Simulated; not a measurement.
# Pd3Tm, PBE +U: a self-consistent calculation at fixed positions

Program: an electronic-structure code (development build), plane waves with its own PAW datasets. The cell matches entry 1537931 of the Crystallography Open Database, at 0.968 times its volume per atom.

## Input

Lengths are in Å, energies in eV and positions fractional. Keys for the starting density, mixing and convergence are left out.

```yaml
crystal:
  lattice:
    - [4.00064391, 0.0, 0.0]
    - [0.0, 4.00064391, 0.0]
    - [0.0, 0.0, 4.00064391]
  atoms:
    - { symbol: Pd, position: [0.0, 0.5, 0.5], spin: 1.0 }
    - { symbol: Pd, position: [0.5, 0.0, 0.5], spin: 1.0 }
    - { symbol: Pd, position: [0.5, 0.5, 0.0], spin: 1.0 }
    - { symbol: Tm, position: [0.0, 0.0, 0.0], spin: 2.0 }
kpoints:
  mp_grid: { grid: [5, 5, 5], shift: [0.0, 0.0, 0.0] }
magnetization:
  spin_polarized: true
scf:
  occupations: { method: fermi_dirac, width: 0.1292 }
hamiltonian:
  pseudopotentials: { kind: paw }
  xc: pbe
  hubbard:
    projectors: all-electron-ortho-atomic
    sites:
      - { species: Pd, l: d, u_eff: 3.8 }
      - { species: Tm, l: f, u_eff: 5.48 }
basis:
  ecutwfc: 420
```

## Result

- Free energy: -33829.2725 eV per cell, -8457.3181 eV per atom (its zero depends on the PAW datasets)
- Energy extrapolated to zero smearing: -33829.2195 eV per cell
- Valence electrons: 77
- k-points at the start of the run: 63 (the crystal's symmetry wasn't imposed)
- Spin: collinear
- Total spin moment of the cell: about 2.0 μB

Electrons near each atom are the smooth valence density's integral over a sphere (radii in Å: Pd 1.40, Tm 1.40). The spheres may overlap, only waves up to 11 Å⁻¹ are summed, and the values aren't ionic charges. The spin moments are the program's own, from other spheres that don't overlap.

| Atom | Electrons | Spin moment, μB |
|---|---|---|
| Pd 1 | 17.50 | 0.00 |
| Pd 2 | 17.50 | 0.00 |
| Pd 3 | 17.50 | 0.00 |
| Tm 4 | 20.90 | 1.95 |

Long-wave Fourier components of the smooth valence density, as its integral over the cell times exp(-iG·r), in electrons:

| h k l | d, Å | Re | Im |
|---|---|---|---|
| 0 0 1 | 4.001 | 3.89 | 0.00 |
| 0 1 0 | 4.001 | 3.90 | 0.00 |
| 1 0 0 | 4.001 | 3.90 | 0.00 |
| 0 1 1 | 2.829 | 3.87 | 0.00 |
| 0 1 -1 | 2.829 | 3.88 | 0.00 |
| 1 0 1 | 2.829 | 3.88 | 0.00 |
| 1 0 -1 | 2.829 | 3.87 | 0.00 |
| 1 1 0 | 2.829 | 3.88 | 0.00 |
| 1 -1 0 | 2.829 | 3.87 | 0.00 |
| 1 1 1 | 2.310 | 40.1 | 0.00 |
| 1 1 -1 | 2.310 | 40.1 | 0.00 |
| 1 -1 1 | 2.310 | 40.1 | 0.00 |
| 1 -1 -1 | 2.310 | 40.0 | 0.00 |
| 0 0 2 | 2.000 | 33.7 | 0.00 |

This state isn't known to be the ground state. An open f shell has many self-consistent states, and a run often ends in a higher one.
